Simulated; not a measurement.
# Bi2Cl6Co2, r2SCAN: a self-consistent calculation at fixed positions

Program: an electronic-structure code (development build), plane waves with its own PAW datasets. The cell is a known structure type with other elements put in, at an estimated volume. It was generated, and needn't be a real material.

## Input

Lengths are in Å, energies in eV and positions fractional. Keys for the starting density, mixing and convergence are left out.

```yaml
crystal:
  lattice:
    - [3.530462, 6.114939, 0.0]
    - [-3.530462, 6.114939, 0.0]
    - [0.0, 0.0, 5.885727]
  atoms:
    - { symbol: Bi, position: [0.3333, 0.3334, 0.75] }
    - { symbol: Bi, position: [0.6666, 0.6667, 0.25] }
    - { symbol: Cl, position: [0.15754, 0.15754, 0.25] }
    - { symbol: Cl, position: [0.84246, 0.31508, 0.75] }
    - { symbol: Cl, position: [0.68492, 0.15754, 0.25] }
    - { symbol: Cl, position: [0.84246, 0.84246, 0.75] }
    - { symbol: Cl, position: [0.15754, 0.68492, 0.25] }
    - { symbol: Cl, position: [0.31508, 0.84246, 0.75] }
    - { symbol: Co, position: [0.0, 0.0, 0.0] }
    - { symbol: Co, position: [0.0, 0.0, 0.5] }
kpoints:
  mp_grid: { grid: [3, 3, 3], shift: [0.0, 0.0, 0.5] }
magnetization:
  spin_polarized: false
scf:
  occupations: { method: fermi_dirac }
  lower_state_search: "off"
hamiltonian:
  pseudopotentials: { kind: paw }
  xc: r2scan
basis:
  ecutwfc: 500
```

## Result

- Free energy: -41588.4120 eV per cell, -4158.8412 eV per atom (its zero depends on the PAW datasets)
- Energy extrapolated to zero smearing: -41588.1587 eV per cell
- Valence electrons: 106
- k-points at the start of the run: 8
- Spin: not polarised

Electrons near each atom are the smooth valence density's integral over a sphere (radii in Å: Bi 1.40, Cl 1.28, Co 1.39). The spheres may overlap, only waves up to 11 Å⁻¹ are summed, and the values aren't ionic charges.

| Atom | Electrons |
|---|---|
| Bi 1 | 12.50 |
| Bi 2 | 12.50 |
| Cl 3 | 6.19 |
| Cl 4 | 6.19 |
| Cl 5 | 6.19 |
| Cl 6 | 6.19 |
| Cl 7 | 6.19 |
| Cl 8 | 6.19 |
| Co 9 | 16.38 |
| Co 10 | 16.38 |

Long-wave Fourier components of the smooth valence density, as its integral over the cell times exp(-iG·r), in electrons:

| h k l | d, Å | Re | Im |
|---|---|---|---|
| 0 1 0 | 6.115 | 27.0 | 0.00 |
| 1 0 0 | 6.115 | 27.0 | 0.00 |
| 1 1 0 | 6.115 | 27.0 | 0.00 |
| 0 1 1 | 4.241 | 10.4 | -0.01 |
| 0 1 -1 | 4.241 | -10.4 | 0.01 |
| 1 0 1 | 4.241 | 10.4 | 0.01 |
| 1 0 -1 | 4.241 | -10.4 | -0.01 |
| 1 1 1 | 4.241 | -10.4 | 0.00 |
| 1 1 -1 | 4.241 | 10.4 | 0.00 |
| 1 -1 0 | 3.530 | 36.9 | 0.01 |
| 1 2 0 | 3.530 | 36.9 | -0.01 |
| 2 1 0 | 3.530 | 36.9 | 0.01 |
| 0 2 0 | 3.058 | 6.71 | 0.01 |
| 2 0 0 | 3.058 | 6.71 | -0.01 |

This state isn't known to be the ground state.
